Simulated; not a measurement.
# B2I, r2SCAN: a self-consistent calculation at fixed positions

Program: an electronic-structure code (development build), plane waves with its own PAW datasets. The cell is a known structure type with other elements put in, then strained and with its atoms displaced. It was generated, and needn't be a real material.

## Input

Lengths are in Å, energies in eV and positions fractional. Keys for the starting density, mixing and convergence are left out.

```yaml
crystal:
  lattice:
    - [1.868126, 3.141212, 0.07354]
    - [-2.001183, 3.218032, 0.174079]
    - [-0.115663, 0.16447, 4.43093]
  atoms:
    - { symbol: B, position: [0.306207, 0.344964, 0.50467] }
    - { symbol: B, position: [0.605117, 0.70597, 0.521664] }
    - { symbol: I, position: [0.043578, 0.992566, 0.00641] }
kpoints:
  mp_grid: { grid: [6, 5, 4], shift: [0.5, 0.5, 0.0] }
magnetization:
  spin_polarized: false
scf:
  occupations: { method: fermi_dirac, width: 0.022 }
  lower_state_search: "off"
hamiltonian:
  pseudopotentials: { kind: paw }
  xc: r2scan
basis:
  ecutwfc: 500
```

## Result

- Free energy: -7835.8234 eV per cell, -2611.9411 eV per atom (its zero depends on the PAW datasets)
- Energy extrapolated to zero smearing: -7835.8212 eV per cell
- Valence electrons: 23
- k-points at the start of the run: 60
- Spin: not polarised

Electrons near each atom are the smooth valence density's integral over a sphere (radii in Å: B 1.15, I 1.40). The spheres may overlap, only waves up to 11 Å⁻¹ are summed, and the values aren't ionic charges.

| Atom | Electrons |
|---|---|
| B 1 | 2.20 |
| B 2 | 2.21 |
| I 3 | 15.01 |

Long-wave Fourier components of the smooth valence density, as its integral over the cell times exp(-iG·r), in electrons:

| h k l | d, Å | Re | Im |
|---|---|---|---|
| 0 0 1 | 4.417 | 9.03 | -0.20 |
| 0 1 0 | 3.356 | 9.79 | 0.71 |
| 1 0 0 | 3.245 | 8.77 | -3.33 |
| 1 1 0 | 3.171 | 9.01 | -2.51 |
| 0 1 1 | 2.785 | 10.2 | -0.14 |
| 1 1 1 | 2.672 | 9.70 | -2.36 |
| 1 0 -1 | 2.620 | 9.75 | -1.66 |
| 1 0 1 | 2.611 | 9.45 | -2.56 |
| 0 1 -1 | 2.572 | 9.51 | 0.70 |
| 1 1 -1 | 2.490 | 8.98 | -1.45 |
| 0 0 2 | 2.208 | 8.77 | -0.82 |
| 1 -1 0 | 1.932 | 6.21 | -1.74 |
| 0 1 2 | 1.919 | 5.87 | -0.11 |
| 1 2 0 | 1.885 | 6.06 | -1.07 |

This state isn't known to be the ground state.
